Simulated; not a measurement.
# CsZn4P3, PBE: a self-consistent calculation at fixed positions

Program: an electronic-structure code (development build), plane waves with its own PAW datasets. The cell is a known structure type with other elements put in, at an estimated volume. It was generated, and needn't be a real material.

## Input

Lengths are in Å, energies in eV and positions fractional. Keys for the starting density, mixing and convergence are left out.

```yaml
crystal:
  lattice:
    - [4.056316, 0.0, 0.0]
    - [0.0, 4.056316, 0.0]
    - [0.0, 0.0, 10.260911]
  atoms:
    - { symbol: Cs, position: [0.0, 0.0, 0.5] }
    - { symbol: Zn, position: [0.0, 0.5, 0.15487] }
    - { symbol: Zn, position: [0.5, 0.0, 0.15487] }
    - { symbol: Zn, position: [0.0, 0.5, 0.84513] }
    - { symbol: Zn, position: [0.5, 0.0, 0.84513] }
    - { symbol: P, position: [0.5, 0.5, 0.28373] }
    - { symbol: P, position: [0.5, 0.5, 0.71627] }
    - { symbol: P, position: [0.0, 0.0, 0.0] }
kpoints:
  mp_grid: { grid: [5, 5, 2], shift: [0.5, 0.5, 0.5] }
magnetization:
  spin_polarized: false
scf:
  occupations: { method: fermi_dirac }
  lower_state_search: "off"
hamiltonian:
  pseudopotentials: { kind: paw }
  xc: pbe
basis:
  ecutwfc: 420
```

## Result

- Free energy: -21216.5342 eV per cell, -2652.0668 eV per atom (its zero depends on the PAW datasets)
- Energy extrapolated to zero smearing: -21216.5338 eV per cell
- Valence electrons: 72
- k-points at the start of the run: 6
- Spin: not polarised

Electrons near each atom are the smooth valence density's integral over a sphere (radii in Å: Cs 1.40, Zn 1.40, P 1.39). The spheres may overlap, only waves up to 11 Å⁻¹ are summed, and the values aren't ionic charges.

| Atom | Electrons |
|---|---|
| Cs 1 | 6.69 |
| Zn 2 | 11.33 |
| Zn 3 | 11.33 |
| Zn 4 | 11.33 |
| Zn 5 | 11.33 |
| P 6 | 4.55 |
| P 7 | 4.55 |
| P 8 | 4.66 |

Long-wave Fourier components of the smooth valence density, as its integral over the cell times exp(-iG·r), in electrons:

| h k l | d, Å | Re | Im |
|---|---|---|---|
| 0 0 1 | 10.261 | 20.6 | 0.00 |
| 0 0 2 | 5.130 | -12.4 | 0.00 |
| 0 1 0 | 4.056 | 1.66 | 0.00 |
| 1 0 0 | 4.056 | 1.66 | 0.00 |
| 0 1 1 | 3.772 | -0.51 | 0.00 |
| 0 1 -1 | 3.772 | -0.51 | 0.00 |
| 1 0 1 | 3.772 | -0.51 | 0.00 |
| 1 0 -1 | 3.772 | -0.51 | 0.00 |
| 0 0 3 | 3.420 | -33.7 | 0.00 |
| 0 1 2 | 3.182 | 9.11 | 0.00 |
| 0 1 -2 | 3.182 | 9.11 | 0.00 |
| 1 0 2 | 3.182 | 9.11 | 0.00 |
| 1 0 -2 | 3.182 | 9.11 | 0.00 |
| 1 1 0 | 2.868 | -25.2 | 0.00 |

This state isn't known to be the ground state.
